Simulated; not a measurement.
# Ge4Nd4In2, PBE: a self-consistent calculation at fixed positions

Program: an electronic-structure code (development build), plane waves with its own PAW datasets. The cell matches entry 1536957 of the Crystallography Open Database, at 1.003 times its volume per atom.

## Input

Lengths are in Å, energies in eV and positions fractional. Keys for the starting density, mixing and convergence are left out.

```yaml
crystal:
  lattice:
    - [7.5037769, 0.0, 0.0]
    - [0.0, 7.5037769, 0.0]
    - [0.0, 0.0, 4.32938697]
  atoms:
    - { symbol: Ge, position: [0.38086, 0.88086, 0.0] }
    - { symbol: Ge, position: [0.11914, 0.38086, 0.0] }
    - { symbol: Ge, position: [0.61914, 0.11914, 0.0] }
    - { symbol: Ge, position: [0.88086, 0.61914, 0.0] }
    - { symbol: Nd, position: [0.17894, 0.67894, 0.5], spin: 3.0 }
    - { symbol: Nd, position: [0.32106, 0.17894, 0.5], spin: -3.0 }
    - { symbol: Nd, position: [0.82106, 0.32106, 0.5], spin: 3.0 }
    - { symbol: Nd, position: [0.67894, 0.82106, 0.5], spin: -3.0 }
    - { symbol: In, position: [0.0, 0.0, 0.0] }
    - { symbol: In, position: [0.5, 0.5, 0.0] }
kpoints:
  mp_grid: { grid: [3, 3, 4], shift: [0.0, 0.0, 0.0] }
magnetization:
  spin_polarized: true
scf:
  occupations: { method: fermi_dirac }
hamiltonian:
  pseudopotentials: { kind: paw }
  xc: pbe
basis:
  ecutwfc: 420
```

## Result

- Free energy: -57706.6345 eV per cell, -5770.6634 eV per atom (its zero depends on the PAW datasets)
- Energy extrapolated to zero smearing: -57706.3916 eV per cell
- Valence electrons: 138
- k-points at the start of the run: 19 (the crystal's symmetry wasn't imposed)
- Spin: collinear
- Total spin moment of the cell: about 0.0 μB

Electrons near each atom are the smooth valence density's integral over a sphere (radii in Å: Ge 1.40, Nd 1.40, In 1.40). The spheres may overlap, only waves up to 11 Å⁻¹ are summed, and the values aren't ionic charges. The spin moments are the program's own, from other spheres that don't overlap.

| Atom | Electrons | Spin moment, μB |
|---|---|---|
| Ge 1 | 13.05 | 0.00 |
| Ge 2 | 13.05 | 0.00 |
| Ge 3 | 13.05 | 0.00 |
| Ge 4 | 13.05 | 0.00 |
| Nd 5 | 11.59 | 3.26 |
| Nd 6 | 11.59 | -3.26 |
| Nd 7 | 11.59 | 3.26 |
| Nd 8 | 11.59 | -3.26 |
| In 9 | 11.45 | -0.01 |
| In 10 | 11.45 | 0.01 |

Long-wave Fourier components of the smooth valence density, as its integral over the cell times exp(-iG·r), in electrons:

| h k l | d, Å | Re | Im |
|---|---|---|---|
| 1 1 0 | 5.306 | -12.9 | 0.00 |
| 1 -1 0 | 5.306 | -12.9 | 0.00 |
| 0 0 1 | 4.329 | 27.8 | 0.00 |
| 0 2 0 | 3.752 | 0.24 | 0.00 |
| 2 0 0 | 3.752 | 0.25 | 0.00 |
| 1 2 0 | 3.356 | 7.16 | 0.00 |
| 1 -2 0 | 3.356 | -7.16 | 0.00 |
| 2 1 0 | 3.356 | -7.19 | 0.00 |
| 2 -1 0 | 3.356 | 7.19 | 0.00 |
| 1 1 1 | 3.354 | 0.05 | 0.00 |
| 1 1 -1 | 3.354 | 0.05 | 0.00 |
| 1 -1 1 | 3.354 | 0.05 | 0.00 |
| 1 -1 -1 | 3.354 | 0.05 | 0.00 |
| 0 2 1 | 2.835 | 32.2 | 0.00 |

This state isn't known to be the ground state. An open f shell has many self-consistent states, and a run often ends in a higher one.
